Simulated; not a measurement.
# Ir2Sc2Y2Os4Si4, RPBE: a self-consistent calculation at fixed positions

Program: an electronic-structure code (development build), plane waves with its own PAW datasets. The cell is a stack of two films. It was generated, and needn't be a real material.

## Input

Lengths are in Å, energies in eV and positions fractional. Keys for the starting density, mixing and convergence are left out.

```yaml
crystal:
  lattice:
    - [4.423664, -0.014578, 0.083976]
    - [0.01233, -3.759827, 0.013687]
    - [0.299722, -0.057758, 15.668657]
  atoms:
    - { symbol: Ir, position: [0.650769, 0.321886, 0.051012] }
    - { symbol: Ir, position: [0.179359, 0.304245, 0.212404] }
    - { symbol: Sc, position: [0.163401, 0.893587, 0.078883] }
    - { symbol: Sc, position: [0.696442, 0.877786, 0.208283] }
    - { symbol: "Y", position: [0.766274, 0.918886, 0.482677] }
    - { symbol: "Y", position: [0.289763, 0.330024, 0.815131] }
    - { symbol: Os, position: [0.748354, 0.384953, 0.344896] }
    - { symbol: Os, position: [0.302381, 0.883262, 0.679913] }
    - { symbol: Os, position: [0.217865, 0.876333, 0.319725] }
    - { symbol: Os, position: [0.756101, 0.406476, 0.662897] }
    - { symbol: Si, position: [0.278242, 0.428865, 0.587524] }
    - { symbol: Si, position: [0.747527, 0.910501, 0.919054] }
    - { symbol: Si, position: [0.24126, 0.334719, 0.415113] }
    - { symbol: Si, position: [0.737144, 0.911742, 0.757265] }
kpoints:
  mp_grid: { grid: [4, 5, 2], shift: [0.5, 0.5, 0.5] }
magnetization:
  spin_polarized: false
scf:
  occupations: { method: cold, width: 0.2773 }
  lower_state_search: "off"
hamiltonian:
  pseudopotentials: { kind: paw }
  xc: rpbe
basis:
  ecutwfc: 420
```

## Result

- Free energy: -84038.6926 eV per cell, -6002.7638 eV per atom (its zero depends on the PAW datasets)
- Energy extrapolated to zero smearing: -84038.7046 eV per cell
- Valence electrons: 158
- k-points at the start of the run: 20
- Spin: not polarised

Electrons near each atom are the smooth valence density's integral over a sphere (radii in Å: Ir 1.40, Sc 1.40, Y 1.40, Os 1.40, Si 1.40). The spheres may overlap, only waves up to 11 Å⁻¹ are summed, and the values aren't ionic charges.

| Atom | Electrons |
|---|---|
| Ir 1 | 15.76 |
| Ir 2 | 16.21 |
| Sc 3 | 9.60 |
| Sc 4 | 9.80 |
| Y 5 | 8.93 |
| Y 6 | 9.00 |
| Os 7 | 14.96 |
| Os 8 | 15.22 |
| Os 9 | 15.21 |
| Os 10 | 15.04 |
| Si 11 | 3.87 |
| Si 12 | 3.08 |
| Si 13 | 3.97 |
| Si 14 | 4.07 |

Long-wave Fourier components of the smooth valence density, as its integral over the cell times exp(-iG·r), in electrons:

| h k l | d, Å | Re | Im |
|---|---|---|---|
| 0 0 1 | 15.660 | -7.71 | -22.2 |
| 0 0 2 | 7.830 | -31.0 | -17.1 |
| 0 0 3 | 5.220 | 29.3 | -10.8 |
| 1 0 0 | 4.421 | -3.32 | 0.77 |
| 1 0 1 | 4.298 | -4.19 | -14.3 |
| 1 0 -1 | 4.213 | -3.29 | 5.32 |
| 0 0 4 | 3.915 | -3.01 | -3.05 |
| 1 0 2 | 3.914 | -3.07 | 24.3 |
| 1 0 -2 | 3.789 | -3.79 | 17.5 |
| 0 1 0 | 3.760 | 3.89 | -13.6 |
| 0 1 1 | 3.662 | -3.91 | -14.0 |
| 0 1 -1 | 3.650 | 3.52 | -4.34 |
| 1 0 3 | 3.439 | 0.95 | 12.6 |
| 0 1 2 | 3.399 | -0.09 | -0.90 |

This state isn't known to be the ground state.
